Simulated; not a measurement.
# Ca2Ir2O6, PBE: a self-consistent calculation at fixed positions

Program: an electronic-structure code (development build), plane waves with its own PAW datasets. The cell is strained, with displaced atoms. It was generated, and needn't be a real material.

## Input

Lengths are in Å, energies in eV and positions fractional. Keys for the starting density, mixing and convergence are left out.

```yaml
crystal:
  lattice:
    - [3.112523, -0.027153, 0.029318]
    - [1.59904, -4.907058, -0.053588]
    - [-0.06823, -0.100813, -7.526609]
  atoms:
    - { symbol: Ca, position: [0.263795, 0.488574, 0.72834] }
    - { symbol: Ca, position: [0.749931, 0.501254, 0.24099] }
    - { symbol: Ir, position: [0.016537, 0.010559, 0.00625] }
    - { symbol: Ir, position: [0.945953, 0.986487, 0.497024] }
    - { symbol: O, position: [0.962879, 0.143387, 0.7272] }
    - { symbol: O, position: [0.05062, 0.86096, 0.247755] }
    - { symbol: O, position: [0.617058, 0.730787, 0.952074] }
    - { symbol: O, position: [0.407305, 0.258561, 0.470873] }
    - { symbol: O, position: [0.379315, 0.236003, 0.054561] }
    - { symbol: O, position: [0.574924, 0.758738, 0.548983] }
kpoints:
  mp_grid: { grid: [6, 4, 3], shift: [0.5, 0.5, 0.0] }
magnetization:
  spin_polarized: false
scf:
  occupations: { method: fermi_dirac }
  lower_state_search: "off"
hamiltonian:
  pseudopotentials: { kind: paw }
  xc: pbe
basis:
  ecutwfc: 420
```

## Result

- Free energy: -30909.0447 eV per cell, -3090.9045 eV per atom (its zero depends on the PAW datasets)
- Energy extrapolated to zero smearing: -30908.9469 eV per cell
- Valence electrons: 90
- k-points at the start of the run: 36
- Spin: not polarised

Electrons near each atom are the smooth valence density's integral over a sphere (radii in Å: Ca 1.40, Ir 1.40, O 0.95). The spheres may overlap, only waves up to 11 Å⁻¹ are summed, and the values aren't ionic charges.

| Atom | Electrons |
|---|---|
| Ca 1 | 8.69 |
| Ca 2 | 8.60 |
| Ir 3 | 16.47 |
| Ir 4 | 16.91 |
| O 5 | 5.73 |
| O 6 | 5.76 |
| O 7 | 5.66 |
| O 8 | 5.80 |
| O 9 | 5.77 |
| O 10 | 5.79 |

Long-wave Fourier components of the smooth valence density, as its integral over the cell times exp(-iG·r), in electrons:

| h k l | d, Å | Re | Im |
|---|---|---|---|
| 0 0 1 | 7.524 | -1.64 | -0.50 |
| 0 1 0 | 4.891 | 18.2 | -0.34 |
| 0 1 1 | 4.154 | 2.77 | -1.91 |
| 0 1 -1 | 4.050 | -2.73 | 0.09 |
| 0 0 2 | 3.762 | 17.3 | -6.03 |
| 0 1 2 | 3.022 | 22.6 | 0.32 |
| 1 1 0 | 2.981 | 15.4 | 1.26 |
| 1 0 0 | 2.950 | 12.5 | 1.38 |
| 0 1 -2 | 2.943 | 26.4 | 0.03 |
| 1 1 -1 | 2.780 | 0.97 | -6.08 |
| 1 0 -1 | 2.771 | -4.16 | -1.30 |
| 1 1 1 | 2.762 | -2.84 | -7.28 |
| 1 0 1 | 2.723 | 6.42 | -3.86 |
| 0 0 3 | 2.508 | 1.32 | -0.01 |

This state isn't known to be the ground state.
